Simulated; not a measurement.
# PdCd2P2Te8, r2SCAN: a self-consistent calculation at fixed positions

Program: an electronic-structure code (development build), plane waves with its own PAW datasets. The cell is a known structure type with other elements put in, at an estimated volume. It was generated, and needn't be a real material.

## Input

Lengths are in Å, energies in eV and positions fractional. Keys for the starting density, mixing and convergence are left out.

```yaml
crystal:
  lattice:
    - [6.297921, 0.0, 0.0]
    - [2.514155, 6.879175, 0.0]
    - [0.564729, 2.340831, 8.487664]
  atoms:
    - { symbol: Pd, position: [0.0, 0.0, 0.0] }
    - { symbol: Cd, position: [0.2932, 0.28014, 0.31066] }
    - { symbol: Cd, position: [0.7068, 0.71986, 0.68934] }
    - { symbol: P, position: [0.37203, 0.3199, 0.78682] }
    - { symbol: P, position: [0.62797, 0.6801, 0.21318] }
    - { symbol: Te, position: [0.798, 0.3928, 0.3243] }
    - { symbol: Te, position: [0.202, 0.6072, 0.6757] }
    - { symbol: Te, position: [0.311, 0.6921, 0.1636] }
    - { symbol: Te, position: [0.689, 0.3079, 0.8364] }
    - { symbol: Te, position: [0.2297, 0.2256, 0.9932] }
    - { symbol: Te, position: [0.7703, 0.7744, 0.0068] }
    - { symbol: Te, position: [0.3801, 0.1346, 0.6523] }
    - { symbol: Te, position: [0.6199, 0.8654, 0.3477] }
kpoints:
  mp_grid: { grid: [3, 3, 2], shift: [0.0, 0.0, 0.0] }
magnetization:
  spin_polarized: false
scf:
  occupations: { method: fermi_dirac, width: 0.0977 }
  lower_state_search: "off"
hamiltonian:
  pseudopotentials: { kind: paw }
  xc: r2scan
basis:
  ecutwfc: 500
```

## Result

- Free energy: -80981.9029 eV per cell, -6229.3771 eV per atom (its zero depends on the PAW datasets)
- Energy extrapolated to zero smearing: -80981.8791 eV per cell
- Valence electrons: 196
- k-points at the start of the run: 10
- Spin: not polarised

Electrons near each atom are the smooth valence density's integral over a sphere (radii in Å: Pd 1.40, Cd 1.40, P 1.39, Te 1.40). The spheres may overlap, only waves up to 11 Å⁻¹ are summed, and the values aren't ionic charges.

| Atom | Electrons |
|---|---|
| Pd 1 | 17.52 |
| Cd 2 | 18.61 |
| Cd 3 | 18.61 |
| P 4 | 7.15 |
| P 5 | 7.15 |
| Te 6 | 14.60 |
| Te 7 | 14.60 |
| Te 8 | 14.61 |
| Te 9 | 14.61 |
| Te 10 | 14.66 |
| Te 11 | 14.66 |
| Te 12 | 14.61 |
| Te 13 | 14.61 |

Long-wave Fourier components of the smooth valence density, as its integral over the cell times exp(-iG·r), in electrons:

| h k l | d, Å | Re | Im |
|---|---|---|---|
| 0 0 1 | 8.488 | 19.4 | 0.00 |
| 0 1 0 | 6.632 | -3.01 | 0.00 |
| 0 1 1 | 6.066 | 15.0 | 0.00 |
| 1 0 0 | 5.912 | -17.3 | 0.00 |
| 1 1 0 | 5.420 | -33.7 | 0.00 |
| 1 1 1 | 5.015 | 9.48 | 0.00 |
| 1 0 -1 | 4.926 | 31.6 | 0.00 |
| 1 0 1 | 4.780 | 14.3 | 0.00 |
| 0 1 -1 | 4.659 | 17.2 | 0.00 |
| 0 0 2 | 4.244 | -23.6 | 0.00 |
| 1 1 -1 | 4.223 | 37.4 | 0.00 |
| 0 1 2 | 4.104 | 73.7 | 0.00 |
| 1 -1 0 | 3.817 | 36.9 | 0.00 |
| 1 -1 -1 | 3.732 | 5.73 | 0.00 |

This state isn't known to be the ground state.
